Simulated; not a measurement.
# Nb2I, PBEsol: a self-consistent calculation at fixed positions

Program: an electronic-structure code (development build), plane waves with its own PAW datasets. The cell is a known structure type with other elements put in, at an estimated volume. It was generated, and needn't be a real material.

## Input

Lengths are in Å, energies in eV and positions fractional. Keys for the starting density, mixing and convergence are left out.

```yaml
crystal:
  lattice:
    - [3.8385693, 0.0, 0.0]
    - [-1.91928515, 3.32430044, 0.0]
    - [0.0, 0.0, 6.11323632]
  atoms:
    - { symbol: Nb, position: [0.3333, 0.6667, 0.25201] }
    - { symbol: Nb, position: [0.6667, 0.3333, 0.74799] }
    - { symbol: I, position: [0.0, 0.0, 0.0] }
kpoints:
  mp_grid: { grid: [5, 5, 3], shift: [0.0, 0.0, 0.0] }
magnetization:
  spin_polarized: false
scf:
  occupations: { method: fermi_dirac }
  lower_state_search: "off"
hamiltonian:
  pseudopotentials: { kind: paw }
  xc: pbesol
basis:
  ecutwfc: 420
```

## Result

- Free energy: -16418.3680 eV per cell, -5472.7893 eV per atom (its zero depends on the PAW datasets)
- Energy extrapolated to zero smearing: -16418.3010 eV per cell
- Valence electrons: 43
- k-points at the start of the run: 24
- Spin: not polarised

Electrons near each atom are the smooth valence density's integral over a sphere (radii in Å: Nb 1.40, I 1.40). The spheres may overlap, only waves up to 11 Å⁻¹ are summed, and the values aren't ionic charges.

| Atom | Electrons |
|---|---|
| Nb 1 | 11.19 |
| Nb 2 | 11.19 |
| I 3 | 15.47 |

Long-wave Fourier components of the smooth valence density, as its integral over the cell times exp(-iG·r), in electrons:

| h k l | d, Å | Re | Im |
|---|---|---|---|
| 0 0 1 | 6.113 | 14.3 | 0.00 |
| 0 1 0 | 3.324 | 3.38 | 0.00 |
| 1 0 0 | 3.324 | 3.38 | 0.00 |
| 1 -1 0 | 3.324 | 3.37 | 0.00 |
| 0 0 2 | 3.057 | -3.46 | 0.00 |
| 0 1 1 | 2.920 | 21.1 | 0.00 |
| 0 1 -1 | 2.920 | -1.47 | 0.00 |
| 1 0 1 | 2.920 | -1.47 | 0.00 |
| 1 0 -1 | 2.920 | 21.1 | 0.00 |
| 1 -1 1 | 2.920 | 21.1 | 0.00 |
| 1 -1 -1 | 2.920 | -1.46 | 0.00 |
| 0 1 2 | 2.250 | 12.1 | 0.00 |
| 0 1 -2 | 2.250 | 12.2 | 0.00 |
| 1 0 2 | 2.250 | 12.2 | 0.00 |

This state isn't known to be the ground state.
